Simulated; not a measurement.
# O2Ba2, r2SCAN: a self-consistent calculation at fixed positions

Program: an electronic-structure code (development build), plane waves with its own PAW datasets. The cell matches entry 1527735 of the Crystallography Open Database, at 1.040 times its volume per atom.

## Input

Lengths are in Å, energies in eV and positions fractional. Keys for the starting density, mixing and convergence are left out.

```yaml
crystal:
  lattice:
    - [4.45529014, 0.0, 0.0]
    - [0.0, 4.45529014, 0.0]
    - [0.0, 0.0, 3.23836873]
  atoms:
    - { symbol: O, position: [0.0, 0.0, 0.0] }
    - { symbol: O, position: [0.5, 0.5, 0.0] }
    - { symbol: Ba, position: [0.0, 0.5, 0.4] }
    - { symbol: Ba, position: [0.5, 0.0, 0.6] }
kpoints:
  mp_grid: { grid: [4, 4, 6], shift: [0.5, 0.5, 0.0] }
magnetization:
  spin_polarized: false
scf:
  occupations: { method: fermi_dirac, width: 0.0244 }
  lower_state_search: "off"
hamiltonian:
  pseudopotentials: { kind: paw }
  xc: r2scan
basis:
  ecutwfc: 500
```

## Result

- Free energy: -13070.6440 eV per cell, -3267.6610 eV per atom (its zero depends on the PAW datasets)
- Energy extrapolated to zero smearing: -13070.6440 eV per cell
- Valence electrons: 32
- k-points at the start of the run: 12
- Spin: not polarised

Electrons near each atom are the smooth valence density's integral over a sphere (radii in Å: O 0.95, Ba 1.40). The spheres may overlap, only waves up to 11 Å⁻¹ are summed, and the values aren't ionic charges.

| Atom | Electrons |
|---|---|
| O 1 | 5.69 |
| O 2 | 5.69 |
| Ba 3 | 7.56 |
| Ba 4 | 7.56 |

Long-wave Fourier components of the smooth valence density, as its integral over the cell times exp(-iG·r), in electrons:

| h k l | d, Å | Re | Im |
|---|---|---|---|
| 0 0 1 | 3.238 | 3.31 | 0.00 |
| 1 1 0 | 3.150 | 2.05 | 0.00 |
| 1 -1 0 | 3.150 | 2.05 | 0.00 |
| 0 1 1 | 2.619 | 0.00 | 2.98 |
| 0 1 -1 | 2.619 | 0.00 | -2.98 |
| 1 0 1 | 2.619 | 0.00 | -2.98 |
| 1 0 -1 | 2.619 | 0.00 | 2.98 |
| 1 1 1 | 2.258 | 9.80 | 0.00 |
| 1 1 -1 | 2.258 | 9.80 | 0.00 |
| 1 -1 1 | 2.258 | 9.80 | 0.00 |
| 1 -1 -1 | 2.258 | 9.80 | 0.00 |
| 0 2 0 | 2.228 | 10.1 | 0.00 |
| 2 0 0 | 2.228 | 10.1 | 0.00 |
| 0 2 1 | 1.835 | 4.36 | 0.00 |

This state isn't known to be the ground state.
